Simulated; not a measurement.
# HgBa2, PBE with spin-orbit coupling: a self-consistent calculation at fixed positions

Program: an electronic-structure code (development build), plane waves with its own PAW datasets. The cell is a crystal's, with a point defect. It was generated, and needn't be a real material.

## Input

Lengths are in Å, energies in eV and positions fractional. Keys for the starting density, mixing and convergence are left out.

```yaml
crystal:
  lattice:
    - [-0.110089, 4.443861, -0.048557]
    - [4.253813, -0.110089, -5.0e-06]
    - [2.071871, 2.254693, -7.512327]
  atoms:
    - { symbol: Hg, position: [0.40102, 0.330912, 0.227109] }
    - { symbol: Ba, position: [0.628963, 0.567631, 0.748322] }
    - { symbol: Ba, position: [0.98683, 0.997614, 0.023522] }
kpoints:
  mp_grid: { grid: [4, 5, 3], shift: [0.0, 0.0, 0.0] }
magnetization:
  noncollinear: true
  spin_orbit: true
scf:
  occupations: { method: fermi_dirac, width: 0.0187 }
hamiltonian:
  pseudopotentials: { kind: paw_fr }
  xc: pbe
basis:
  ecutwfc: 420
```

## Result

- Free energy: -25762.3347 eV per cell, -8587.4449 eV per atom (its zero depends on the PAW datasets)
- Energy extrapolated to zero smearing: -25762.3320 eV per cell
- Valence electrons: 40
- k-points at the start of the run: 31
- Spin: spinor wavefunctions, with every site's spin moment under 0.01 μB

Electrons near each atom are the smooth valence density's integral over a sphere (radii in Å: Hg 1.40, Ba 1.40). The spheres may overlap, only waves up to 11 Å⁻¹ are summed, and the values aren't ionic charges.

| Atom | Electrons |
|---|---|
| Hg 1 | 18.55 |
| Ba 2 | 7.39 |
| Ba 3 | 7.43 |

Long-wave Fourier components of the smooth valence density, as its integral over the cell times exp(-iG·r), in electrons:

| h k l | d, Å | Re | Im |
|---|---|---|---|
| 0 0 1 | 7.487 | 10.6 | -11.3 |
| 1 0 1 | 4.282 | -9.30 | 7.17 |
| 1 0 0 | 4.230 | -11.0 | -4.75 |
| 0 1 1 | 4.089 | -11.2 | 0.01 |
| 0 1 0 | 4.087 | -6.93 | -11.2 |
| 0 0 2 | 3.743 | -14.1 | -5.62 |
| 1 0 2 | 3.355 | 15.2 | 6.98 |
| 1 0 -1 | 3.280 | 12.8 | -8.29 |
| 0 1 2 | 3.237 | 10.1 | 10.3 |
| 0 1 -1 | 3.234 | 15.9 | -3.92 |
| 1 -1 0 | 3.150 | 18.7 | -6.67 |
| 1 1 1 | 2.995 | 18.5 | 4.14 |
| 1 -1 1 | 2.920 | 0.83 | -8.91 |
| 1 -1 -1 | 2.888 | 8.51 | 7.80 |

This state isn't known to be the ground state.
